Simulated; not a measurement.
# Hf8, a composed functional: a self-consistent calculation at fixed positions

Program: an electronic-structure code (development build), plane waves with its own PAW datasets. The cell is disordered. It was generated, and needn't be a real material.

## Input

Lengths are in Å, energies in eV and positions fractional. Keys for the starting density, mixing and convergence are left out.

```yaml
crystal:
  lattice:
    - [4.64299, -0.503531, 0.499032]
    - [0.986964, 6.514723, 0.91421]
    - [-0.380246, 0.360011, 6.079215]
  atoms:
    - { symbol: Hf, position: [0.168189, 0.910001, 0.620434] }
    - { symbol: Hf, position: [0.649503, 0.15393, 0.655938] }
    - { symbol: Hf, position: [0.190906, 0.315543, 0.364597] }
    - { symbol: Hf, position: [0.897162, 0.534556, 0.667167] }
    - { symbol: Hf, position: [0.700064, 0.319839, 0.091549] }
    - { symbol: Hf, position: [0.64876, 0.900263, 0.319373] }
    - { symbol: Hf, position: [0.033946, 0.682653, 0.060743] }
    - { symbol: Hf, position: [0.220692, 0.09277, 0.006567] }
kpoints:
  mp_grid: { grid: [4, 3, 3], shift: [0.0, 0.0, 0.5] }
magnetization:
  spin_polarized: false
scf:
  occupations: { method: fermi_dirac }
  lower_state_search: "off"
hamiltonian:
  pseudopotentials: { kind: paw }
  xc: { exchange: slater, correlation: pbe }
basis:
  ecutwfc: 420
```

## Result

- Free energy: -123137.9771 eV per cell, -15392.2471 eV per atom (its zero depends on the PAW datasets)
- Energy extrapolated to zero smearing: -123137.8094 eV per cell
- Valence electrons: 208
- k-points at the start of the run: 19
- Spin: not polarised

Electrons near each atom are the smooth valence density's integral over a sphere (radii in Å: Hf 1.40). The spheres may overlap, only waves up to 11 Å⁻¹ are summed, and the values aren't ionic charges.

| Atom | Electrons |
|---|---|
| Hf 1 | 24.27 |
| Hf 2 | 24.21 |
| Hf 3 | 24.30 |
| Hf 4 | 24.09 |
| Hf 5 | 24.25 |
| Hf 6 | 24.13 |
| Hf 7 | 24.10 |
| Hf 8 | 24.24 |

Long-wave Fourier components of the smooth valence density, as its integral over the cell times exp(-iG·r), in electrons:

| h k l | d, Å | Re | Im |
|---|---|---|---|
| 0 1 0 | 6.529 | 20.0 | -22.3 |
| 0 0 1 | 5.994 | -2.22 | -5.34 |
| 0 1 1 | 4.885 | -13.9 | -0.51 |
| 1 0 0 | 4.688 | 28.5 | 3.59 |
| 0 1 -1 | 4.059 | -4.49 | -5.44 |
| 1 1 0 | 3.901 | -25.2 | 6.64 |
| 1 0 1 | 3.744 | 4.87 | 7.52 |
| 1 -1 0 | 3.720 | -32.1 | -45.0 |
| 1 0 -1 | 3.643 | 11.4 | -16.0 |
| 1 1 1 | 3.489 | 26.7 | 19.2 |
| 1 -1 -1 | 3.285 | -38.9 | -8.17 |
| 0 2 0 | 3.264 | -5.43 | 6.10 |
| 0 2 1 | 3.117 | 18.3 | -3.39 |
| 1 1 -1 | 3.087 | 8.41 | -26.8 |

This state isn't known to be the ground state.
